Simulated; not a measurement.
# AlSe8V4, r2SCAN: a self-consistent calculation at fixed positions

Program: an electronic-structure code (development build), plane waves with its own PAW datasets. The cell is a known structure type with other elements put in, then strained and with its atoms displaced. It was generated, and needn't be a real material.

## Input

Lengths are in Å, energies in eV and positions fractional. Keys for the starting density, mixing and convergence are left out.

```yaml
crystal:
  lattice:
    - [-0.018065, 4.889331, 4.907294]
    - [4.879484, -0.000949, 4.890178]
    - [4.873966, 4.866696, 0.00457]
  atoms:
    - { symbol: Al, position: [0.006968, 0.969964, 0.996353] }
    - { symbol: Se, position: [0.630699, 0.619363, 0.619356] }
    - { symbol: Se, position: [0.102755, 0.638302, 0.631649] }
    - { symbol: Se, position: [0.636359, 0.639398, 0.097008] }
    - { symbol: Se, position: [0.649818, 0.106622, 0.620804] }
    - { symbol: Se, position: [0.144513, 0.110606, 0.155287] }
    - { symbol: Se, position: [0.60141, 0.134689, 0.116346] }
    - { symbol: Se, position: [0.123676, 0.128378, 0.606486] }
    - { symbol: Se, position: [0.125025, 0.589768, 0.138646] }
    - { symbol: V, position: [0.404466, 0.435314, 0.403681] }
    - { symbol: V, position: [0.831679, 0.379844, 0.411966] }
    - { symbol: V, position: [0.376234, 0.402743, 0.820929] }
    - { symbol: V, position: [0.410289, 0.793483, 0.384664] }
kpoints:
  mp_grid: { grid: [3, 3, 3], shift: [0.0, 0.0, 0.0] }
magnetization:
  spin_polarized: false
scf:
  occupations: { method: tetrahedron }
  lower_state_search: "off"
hamiltonian:
  pseudopotentials: { kind: paw }
  xc: r2scan
basis:
  ecutwfc: 500
```

## Result

- Free energy: -56041.9571 eV per cell, -4310.9198 eV per atom (its zero depends on the PAW datasets)
- Valence electrons: 183
- k-points at the start of the run: 14
- Spin: not polarised

Electrons near each atom are the smooth valence density's integral over a sphere (radii in Å: Al 1.40, Se 1.40, V 1.40). The spheres may overlap, only waves up to 11 Å⁻¹ are summed, and the values aren't ionic charges.

| Atom | Electrons |
|---|---|
| Al 1 | 2.77 |
| Se 2 | 15.50 |
| Se 3 | 15.50 |
| Se 4 | 15.42 |
| Se 5 | 15.33 |
| Se 6 | 15.27 |
| Se 7 | 15.24 |
| Se 8 | 15.34 |
| Se 9 | 15.41 |
| V 10 | 12.82 |
| V 11 | 12.80 |
| V 12 | 12.61 |
| V 13 | 12.92 |

Long-wave Fourier components of the smooth valence density, as its integral over the cell times exp(-iG·r), in electrons:

| h k l | d, Å | Re | Im |
|---|---|---|---|
| 1 0 0 | 5.665 | -18.0 | -9.20 |
| 0 1 0 | 5.639 | -22.2 | -7.20 |
| 1 1 1 | 5.637 | -30.6 | 15.7 |
| 0 0 1 | 5.630 | -22.6 | -11.1 |
| 1 1 0 | 4.896 | 7.81 | -1.06 |
| 0 1 1 | 4.886 | 8.20 | -0.67 |
| 1 0 1 | 4.878 | -1.88 | -0.09 |
| 2 1 1 | 3.464 | 5.69 | 5.48 |
| 1 0 -1 | 3.463 | 2.71 | -3.16 |
| 1 -1 0 | 3.461 | 4.13 | 4.49 |
| 1 2 1 | 3.454 | 9.18 | -2.40 |
| 0 1 -1 | 3.448 | 3.57 | 1.20 |
| 1 1 2 | 3.444 | 6.47 | 4.49 |
| 2 1 0 | 2.958 | 4.90 | -9.88 |

This state isn't known to be the ground state.
